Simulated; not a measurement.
# NiHCa3, PBE: a self-consistent calculation at fixed positions

Program: an electronic-structure code (development build), plane waves with its own PAW datasets. The system is an isolated atom, molecule or cluster in a periodic box.

## Input

Lengths are in Å, energies in eV and positions fractional. Keys for the starting density, mixing and convergence are left out.

```yaml
crystal:
  lattice:
    - [13.955856, 0.0, 0.0]
    - [0.0, 13.955856, 0.0]
    - [0.0, 0.0, 13.955856]
  atoms:
    - { symbol: Ni, position: [0.5, 0.5, 0.374078444], spin: 2 }
    - { symbol: H, position: [0.5, 0.5, 0.5] }
    - { symbol: Ca, position: [0.350431854, 0.413664176, 0.524451123] }
    - { symbol: Ca, position: [0.649538235, 0.413664176, 0.524451123] }
    - { symbol: Ca, position: [0.499985045, 0.672697551, 0.524451123] }
kpoints:
  mp_grid: { grid: [1, 1, 1], shift: [0.0, 0.0, 0.0] }
magnetization:
  spin_polarized: true
scf:
  occupations: { method: fermi_dirac }
hamiltonian:
  pseudopotentials: { kind: paw }
  xc: pbe
basis:
  ecutwfc: 420
```

## Result

- Free energy: -11299.6669 eV per cell, -2259.9334 eV per atom (its zero depends on the PAW datasets)
- Energy extrapolated to zero smearing: -11299.5290 eV per cell
- Valence electrons: 49
- k-points at the start of the run: 1
- Spin: collinear
- Total spin moment of the cell: about 2.7 μB

Electrons near each atom are the smooth valence density's integral over a sphere (radii in Å: Ni 1.38, H 0.66, Ca 1.40). The spheres may overlap, only waves up to 11 Å⁻¹ are summed, and the values aren't ionic charges. The spin moments are the program's own, from other spheres that don't overlap.

| Atom | Electrons | Spin moment, μB |
|---|---|---|
| Ni 1 | 17.13 | 0.68 |
| H 2 | 0.63 | 0.04 |
| Ca 3 | 8.27 | 0.04 |
| Ca 4 | 8.27 | 0.04 |
| Ca 5 | 8.27 | 0.04 |

Long-wave Fourier components of the smooth valence density, as its integral over the cell times exp(-iG·r), in electrons:

| h k l | d, Å | Re | Im |
|---|---|---|---|
| 0 0 1 | 13.956 | -41.7 | -8.37 |
| 0 1 0 | 13.956 | -39.7 | -1.37 |
| 1 0 0 | 13.956 | -39.7 | 0.00 |
| 0 1 1 | 9.868 | 33.3 | 10.8 |
| 0 1 -1 | 9.868 | 32.9 | -8.18 |
| 1 0 1 | 9.868 | 33.1 | 9.48 |
| 1 0 -1 | 9.868 | 33.1 | -9.48 |
| 1 1 0 | 9.868 | 32.3 | -2.42 |
| 1 -1 0 | 9.868 | 32.3 | 2.42 |
| 1 1 1 | 8.057 | -25.8 | -8.02 |
| 1 1 -1 | 8.057 | -26.5 | 12.6 |
| 1 -1 1 | 8.057 | -26.5 | -12.6 |
| 1 -1 -1 | 8.057 | -25.8 | 8.02 |
| 0 0 2 | 6.978 | 24.9 | 9.41 |

This state isn't known to be the ground state.
